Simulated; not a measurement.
# Mn2Tb, r2SCAN: a self-consistent calculation at fixed positions

Program: an electronic-structure code (development build), plane waves with its own PAW datasets. The cell is a known structure type with other elements put in, at an estimated volume. It was generated, and needn't be a real material.

## Input

Lengths are in Å, energies in eV and positions fractional. Keys for the starting density, mixing and convergence are left out.

```yaml
crystal:
  lattice:
    - [0.0, 3.430109, 0.0]
    - [3.430109, 0.0, 0.0]
    - [1.715054, 1.715054, -4.277694]
  atoms:
    - { symbol: Mn, position: [0.325, 0.325, 0.35] }
    - { symbol: Mn, position: [0.675, 0.675, 0.65] }
    - { symbol: Tb, position: [0.0, 0.0, 0.0] }
kpoints:
  mp_grid: { grid: [6, 6, 4], shift: [0.0, 0.0, 0.0] }
magnetization:
  spin_polarized: false
scf:
  occupations: { method: fermi_dirac }
  lower_state_search: standard
hamiltonian:
  pseudopotentials: { kind: paw }
  xc: r2scan
basis:
  ecutwfc: 500
```

## Result

- Free energy: -17755.8208 eV per cell, -5918.6069 eV per atom (its zero depends on the PAW datasets)
- Energy extrapolated to zero smearing: -17755.7322 eV per cell
- Valence electrons: 49
- k-points at the start of the run: 76 (the crystal's symmetry wasn't imposed)
- Spin: not polarised

Electrons near each atom are the smooth valence density's integral over a sphere (radii in Å: Mn 1.40, Tb 1.40). The spheres may overlap, only waves up to 11 Å⁻¹ are summed, and the values aren't ionic charges.

| Atom | Electrons |
|---|---|
| Mn 1 | 14.44 |
| Mn 2 | 14.44 |
| Tb 3 | 17.11 |

Long-wave Fourier components of the smooth valence density, as the integral over the cell of the density times exp(-iG·r), in electrons:

| h k l | d, Å | Re | Im |
|---|---|---|---|
| 0 0 1 | 4.278 | -0.06 | 0.00 |
| 0 1 0 | 3.184 | 2.30 | 0.00 |
| 1 0 0 | 3.184 | 2.30 | 0.00 |
| 0 1 1 | 3.184 | 2.30 | 0.00 |
| 1 0 1 | 3.184 | 2.30 | 0.00 |
| 1 -1 0 | 2.425 | 27.4 | 0.00 |
| 1 1 1 | 2.425 | 27.4 | 0.00 |
| 0 1 -1 | 2.193 | 24.6 | 0.00 |
| 1 0 -1 | 2.193 | 24.6 | 0.00 |
| 0 1 2 | 2.193 | 24.6 | 0.00 |
| 1 0 2 | 2.193 | 24.6 | 0.00 |
| 0 0 2 | 2.139 | 3.51 | 0.00 |
| 1 1 0 | 2.110 | -1.01 | 0.00 |
| 1 -1 1 | 2.110 | -1.01 | 0.00 |

This state isn't known to be the ground state. Spin polarisation was switched off, and a magnetic state may lie much lower.
